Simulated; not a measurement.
# InPrAg2, PBE: a self-consistent calculation at fixed positions

Program: an electronic-structure code (development build), plane waves with its own PAW datasets. The cell matches entry 1509648 of the Crystallography Open Database, at 1.005 times its volume per atom.

## Input

Lengths are in Å, energies in eV and positions fractional. Keys for the starting density, mixing and convergence are left out.

```yaml
crystal:
  lattice:
    - [0.0, 3.543377, 3.543377]
    - [3.543377, 0.0, 3.543377]
    - [3.543377, 3.543377, 0.0]
  atoms:
    - { symbol: In, position: [0.0, 0.0, 0.0] }
    - { symbol: Pr, position: [0.5, 0.5, 0.5] }
    - { symbol: Ag, position: [0.25, 0.25, 0.25] }
    - { symbol: Ag, position: [0.75, 0.75, 0.75] }
kpoints:
  mp_grid: { grid: [5, 5, 5], shift: [0.0, 0.0, 0.0] }
magnetization:
  spin_polarized: false
scf:
  occupations: { method: fermi_dirac }
  lower_state_search: "off"
hamiltonian:
  pseudopotentials: { kind: paw }
  xc: pbe
basis:
  ecutwfc: 420
```

## Result

- Free energy: -27714.2342 eV per cell, -6928.5586 eV per atom (its zero depends on the PAW datasets)
- Energy extrapolated to zero smearing: -27714.0011 eV per cell
- Valence electrons: 64
- k-points at the start of the run: 10
- Spin: not polarised

Electrons near each atom are the smooth valence density's integral over a sphere (radii in Å: In 1.40, Pr 1.40, Ag 1.40). The spheres may overlap, only waves up to 11 Å⁻¹ are summed, and the values aren't ionic charges.

| Atom | Electrons |
|---|---|
| In 1 | 11.45 |
| Pr 2 | 10.45 |
| Ag 3 | 18.11 |
| Ag 4 | 18.11 |

Long-wave Fourier components of the smooth valence density, as its integral over the cell times exp(-iG·r), in electrons:

| h k l | d, Å | Re | Im |
|---|---|---|---|
| 0 1 0 | 4.091 | 1.54 | 0.00 |
| 1 0 0 | 4.091 | 1.54 | 0.00 |
| 0 0 1 | 4.091 | 1.54 | 0.00 |
| 1 1 1 | 4.091 | 1.54 | 0.00 |
| 1 1 0 | 3.543 | -12.6 | 0.00 |
| 0 1 1 | 3.543 | -12.6 | 0.00 |
| 1 0 1 | 3.543 | -12.6 | 0.00 |
| 1 -1 0 | 2.506 | 32.1 | 0.00 |
| 0 1 -1 | 2.506 | 32.1 | 0.00 |
| 1 0 -1 | 2.506 | 32.1 | 0.00 |
| 1 2 1 | 2.506 | 32.1 | 0.00 |
| 2 1 1 | 2.506 | 32.1 | 0.00 |
| 1 1 2 | 2.506 | 32.1 | 0.00 |
| 0 2 1 | 2.137 | 2.25 | 0.00 |

This state isn't known to be the ground state.
